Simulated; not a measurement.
# Cd11Cl3, a composed functional: a self-consistent calculation at fixed positions

Program: an electronic-structure code (development build), plane waves with its own PAW datasets. The cell is a known structure type with other elements put in, then strained and with its atoms displaced. It was generated, and needn't be a real material.

## Input

Lengths are in Å, energies in eV and positions fractional. Keys for the starting density, mixing and convergence are left out.

```yaml
crystal:
  lattice:
    - [-2.43908, 4.734019, 7.097158]
    - [4.88999, 0.019134, -0.008927]
    - [2.476672, 4.682642, -7.049157]
  atoms:
    - { symbol: Cd, position: [0.433495, 0.134908, 0.159005] }
    - { symbol: Cd, position: [0.84557, 0.142203, 0.578702] }
    - { symbol: Cd, position: [0.570041, 0.867884, 0.85822] }
    - { symbol: Cd, position: [0.16569, 0.843806, 0.452346] }
    - { symbol: Cd, position: [0.696261, 0.326706, 0.999136] }
    - { symbol: Cd, position: [0.981545, 0.345813, 0.295469] }
    - { symbol: Cd, position: [0.289844, 0.677228, 0.972552] }
    - { symbol: Cd, position: [0.035535, 0.679813, 0.692887] }
    - { symbol: Cd, position: [0.319298, 0.494739, 0.331067] }
    - { symbol: Cd, position: [0.665309, 0.48435, 0.661003] }
    - { symbol: Cd, position: [0.503277, 0.986055, 0.516521] }
    - { symbol: Cl, position: [0.002686, 0.01507, 0.005728] }
    - { symbol: Cl, position: [0.709632, 0.730369, 0.28585] }
    - { symbol: Cl, position: [0.289821, 0.290362, 0.709237] }
kpoints:
  mp_grid: { grid: [3, 4, 3], shift: [0.0, 0.5, 0.5] }
magnetization:
  spin_polarized: false
scf:
  occupations: { method: fermi_dirac }
  lower_state_search: "off"
hamiltonian:
  pseudopotentials: { kind: paw }
  xc:
    exchange: { pbe: { weight: 1.0, kappa: 1.126, mu: 0.1287 } }
    correlation: pbesol
basis:
  ecutwfc: 420
```

## Result

- Free energy: -93282.0518 eV per cell, -6663.0037 eV per atom (its zero depends on the PAW datasets)
- Energy extrapolated to zero smearing: -93281.9879 eV per cell
- Valence electrons: 241
- k-points at the start of the run: 18
- Spin: not polarised

Electrons near each atom are the smooth valence density's integral over a sphere (radii in Å: Cd 1.40, Cl 1.28). The spheres may overlap, only waves up to 11 Å⁻¹ are summed, and the values aren't ionic charges.

| Atom | Electrons |
|---|---|
| Cd 1 | 18.69 |
| Cd 2 | 18.71 |
| Cd 3 | 18.78 |
| Cd 4 | 18.77 |
| Cd 5 | 18.79 |
| Cd 6 | 18.71 |
| Cd 7 | 18.78 |
| Cd 8 | 18.82 |
| Cd 9 | 18.73 |
| Cd 10 | 18.76 |
| Cd 11 | 18.91 |
| Cl 12 | 6.09 |
| Cl 13 | 6.12 |
| Cl 14 | 6.14 |

Long-wave Fourier components of the smooth valence density, as its integral over the cell times exp(-iG·r), in electrons:

| h k l | d, Å | Re | Im |
|---|---|---|---|
| 1 0 0 | 7.874 | -20.8 | -3.34 |
| 0 0 1 | 7.801 | -21.4 | 6.21 |
| 1 0 -1 | 7.068 | 6.18 | 4.15 |
| 1 0 1 | 4.708 | -52.9 | 1.22 |
| 1 -1 -1 | 4.627 | -10.9 | 4.14 |
| 0 1 0 | 4.616 | -2.93 | 1.11 |
| 0 1 1 | 4.354 | -36.6 | 1.15 |
| 1 -1 0 | 4.326 | -52.1 | 1.66 |
| 2 0 -1 | 4.231 | -45.9 | 1.23 |
| 1 0 -2 | 4.197 | -43.2 | 2.76 |
| 2 0 0 | 3.937 | 4.93 | -7.51 |
| 0 0 2 | 3.900 | 13.7 | -4.09 |
| 1 1 0 | 3.709 | 18.0 | 3.87 |
| 1 -1 -2 | 3.705 | 13.1 | -1.47 |

This state isn't known to be the ground state.
